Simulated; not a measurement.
# HgLu, PBE: a self-consistent calculation at fixed positions

Program: an electronic-structure code (development build), plane waves with its own PAW datasets. The cell is strained, with displaced atoms. It was generated, and needn't be a real material.

## Input

Lengths are in Å, energies in eV and positions fractional. Keys for the starting density, mixing and convergence are left out.

```yaml
crystal:
  lattice:
    - [3.553099, -0.016538, 0.009611]
    - [-0.016538, 3.573443, 0.023075]
    - [0.009611, 0.023075, 3.537255]
  atoms:
    - { symbol: Hg, position: [0.00785, 0.024682, 0.001894] }
    - { symbol: Lu, position: [0.527626, 0.45657, 0.490214] }
kpoints:
  mp_grid: { grid: [5, 5, 5], shift: [0.0, 0.0, 0.0] }
magnetization:
  spin_polarized: false
scf:
  occupations: { method: fermi_dirac, width: 0.0208 }
  lower_state_search: "off"
hamiltonian:
  pseudopotentials: { kind: paw }
  xc: pbe
basis:
  ecutwfc: 420
```

## Result

- Free energy: -28546.5132 eV per cell, -14273.2566 eV per atom (its zero depends on the PAW datasets)
- Energy extrapolated to zero smearing: -28546.5102 eV per cell
- Valence electrons: 45
- k-points at the start of the run: 63
- Spin: not polarised

Electrons near each atom are the smooth valence density's integral over a sphere (radii in Å: Hg 1.40, Lu 1.40). The spheres may overlap, only waves up to 11 Å⁻¹ are summed, and the values aren't ionic charges.

| Atom | Electrons |
|---|---|
| Hg 1 | 18.79 |
| Lu 2 | 22.90 |

Long-wave Fourier components of the smooth valence density, as its integral over the cell times exp(-iG·r), in electrons:

| h k l | d, Å | Re | Im |
|---|---|---|---|
| 0 1 0 | 3.573 | -4.05 | -7.30 |
| 1 0 0 | 3.553 | -4.32 | 2.55 |
| 0 0 1 | 3.537 | -4.54 | -1.32 |
| 1 -1 0 | 2.531 | 24.3 | -5.48 |
| 0 1 1 | 2.530 | 24.9 | 3.26 |
| 1 0 1 | 2.514 | 25.6 | -2.35 |
| 1 1 0 | 2.508 | 25.4 | -0.62 |
| 1 0 -1 | 2.500 | 25.2 | -3.93 |
| 0 1 -1 | 2.498 | 25.1 | 1.69 |
| 1 -1 -1 | 2.064 | -3.39 | 7.28 |
| 1 1 1 | 2.058 | -4.99 | -3.80 |
| 1 -1 1 | 2.053 | -4.06 | 5.61 |
| 1 1 -1 | 2.033 | -5.10 | -1.99 |
| 0 2 0 | 1.786 | 15.5 | 3.81 |

This state isn't known to be the ground state.
